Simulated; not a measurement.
# CdV3N, PBE with spin-orbit coupling: a self-consistent calculation at fixed positions

Program: an electronic-structure code (development build), plane waves with its own PAW datasets. The cell is a known structure type with other elements put in, at an estimated volume. It was generated, and needn't be a real material.

## Input

Lengths are in Å, energies in eV and positions fractional. Keys for the starting density, mixing and convergence are left out.

```yaml
crystal:
  lattice:
    - [4.034575, 0.0, 0.0]
    - [0.0, 4.034575, 0.0]
    - [0.0, 0.0, 4.034575]
  atoms:
    - { symbol: Cd, position: [0.0, 0.0, 0.0] }
    - { symbol: V, position: [0.0, 0.5, 0.5], spin: 2, spin_axis: [0.0, 0.0, 1.0] }
    - { symbol: V, position: [0.5, 0.0, 0.5], spin: 2, spin_axis: [0.0, 0.0, 1.0] }
    - { symbol: V, position: [0.5, 0.5, 0.0], spin: 2, spin_axis: [0.0, 0.0, 1.0] }
    - { symbol: "N", position: [0.5, 0.5, 0.5] }
kpoints:
  mp_grid: { grid: [5, 5, 5], shift: [0.5, 0.5, 0.5] }
magnetization:
  noncollinear: true
  spin_orbit: true
scf:
  occupations: { method: fermi_dirac }
hamiltonian:
  pseudopotentials: { kind: paw_fr }
  xc: pbe
basis:
  ecutwfc: 420
```

## Result

- Free energy: -17380.6142 eV per cell, -3476.1228 eV per atom (its zero depends on the PAW datasets)
- Energy extrapolated to zero smearing: -17380.5045 eV per cell
- Valence electrons: 64
- k-points at the start of the run: 18
- Spin: spinor wavefunctions, with every site's spin moment under 0.01 μB

Electrons near each atom are the smooth valence density's integral over a sphere (radii in Å: Cd 1.40, V 1.40, N 1.02). The spheres may overlap, only waves up to 11 Å⁻¹ are summed, and the values aren't ionic charges.

| Atom | Electrons |
|---|---|
| Cd 1 | 19.10 |
| V 2 | 12.51 |
| V 3 | 12.51 |
| V 4 | 12.51 |
| N 5 | 5.14 |

Long-wave Fourier components of the smooth valence density, as its integral over the cell times exp(-iG·r), in electrons:

| h k l | d, Å | Re | Im |
|---|---|---|---|
| 0 0 1 | 4.035 | 1.89 | 0.00 |
| 0 1 0 | 4.035 | 1.89 | 0.00 |
| 1 0 0 | 4.035 | 1.89 | 0.00 |
| 0 1 1 | 2.853 | 8.16 | 0.00 |
| 0 1 -1 | 2.853 | 8.16 | 0.00 |
| 1 0 1 | 2.853 | 8.16 | 0.00 |
| 1 0 -1 | 2.853 | 8.16 | 0.00 |
| 1 1 0 | 2.853 | 8.16 | 0.00 |
| 1 -1 0 | 2.853 | 8.16 | 0.00 |
| 1 1 1 | 2.329 | 28.3 | 0.00 |
| 1 1 -1 | 2.329 | 28.3 | 0.00 |
| 1 -1 1 | 2.329 | 28.3 | 0.00 |
| 1 -1 -1 | 2.329 | 28.3 | 0.00 |
| 0 0 2 | 2.017 | 28.7 | 0.00 |

This state isn't known to be the ground state.
